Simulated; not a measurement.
# HfCo3B2, r2SCAN: a self-consistent calculation at fixed positions

Program: an electronic-structure code (development build), plane waves with its own PAW datasets. The cell is a known structure type with other elements put in, at an estimated volume. It was generated, and needn't be a real material.

## Input

Lengths are in Å, energies in eV and positions fractional. Keys for the starting density, mixing and convergence are left out.

```yaml
crystal:
  lattice:
    - [2.46435, 4.268378, 0.0]
    - [-2.46435, 4.268378, 0.0]
    - [0.0, 0.0, 3.084111]
  atoms:
    - { symbol: Hf, position: [0.0, 0.0, 0.0] }
    - { symbol: Co, position: [0.5, 0.5, 0.5] }
    - { symbol: Co, position: [0.5, 0.0, 0.5] }
    - { symbol: Co, position: [0.0, 0.5, 0.5] }
    - { symbol: B, position: [0.3333, 0.3334, 0.0] }
    - { symbol: B, position: [0.6666, 0.6667, 0.0] }
kpoints:
  mp_grid: { grid: [4, 4, 6], shift: [0.0, 0.0, 0.0] }
magnetization:
  spin_polarized: false
scf:
  occupations: { method: fermi_dirac }
  lower_state_search: "off"
hamiltonian:
  pseudopotentials: { kind: paw }
  xc: r2scan
basis:
  ecutwfc: 500
```

## Result

- Free energy: -31443.5341 eV per cell, -5240.5890 eV per atom (its zero depends on the PAW datasets)
- Energy extrapolated to zero smearing: -31443.4942 eV per cell
- Valence electrons: 83
- k-points at the start of the run: 28
- Spin: not polarised

Electrons near each atom are the smooth valence density's integral over a sphere (radii in Å: Hf 1.40, Co 1.39, B 1.15). The spheres may overlap, only waves up to 11 Å⁻¹ are summed, and the values aren't ionic charges.

| Atom | Electrons |
|---|---|
| Hf 1 | 23.78 |
| Co 2 | 17.45 |
| Co 3 | 17.45 |
| Co 4 | 17.45 |
| B 5 | 2.99 |
| B 6 | 2.99 |

Long-wave Fourier components of the smooth valence density, as its integral over the cell times exp(-iG·r), in electrons:

| h k l | d, Å | Re | Im |
|---|---|---|---|
| 0 1 0 | 4.268 | 4.27 | 0.00 |
| 1 0 0 | 4.268 | 4.27 | 0.00 |
| 1 1 0 | 4.268 | 4.27 | 0.00 |
| 0 0 1 | 3.084 | -18.0 | 0.00 |
| 0 1 1 | 2.500 | 25.5 | 0.00 |
| 0 1 -1 | 2.500 | 25.5 | 0.00 |
| 1 0 1 | 2.500 | 25.5 | 0.00 |
| 1 0 -1 | 2.500 | 25.5 | 0.00 |
| 1 1 1 | 2.500 | 25.5 | 0.00 |
| 1 1 -1 | 2.500 | 25.5 | 0.00 |
| 1 -1 0 | 2.464 | 5.47 | 0.00 |
| 1 2 0 | 2.464 | 5.47 | 0.00 |
| 2 1 0 | 2.464 | 5.47 | 0.00 |
| 0 2 0 | 2.134 | 42.6 | 0.00 |

This state isn't known to be the ground state.
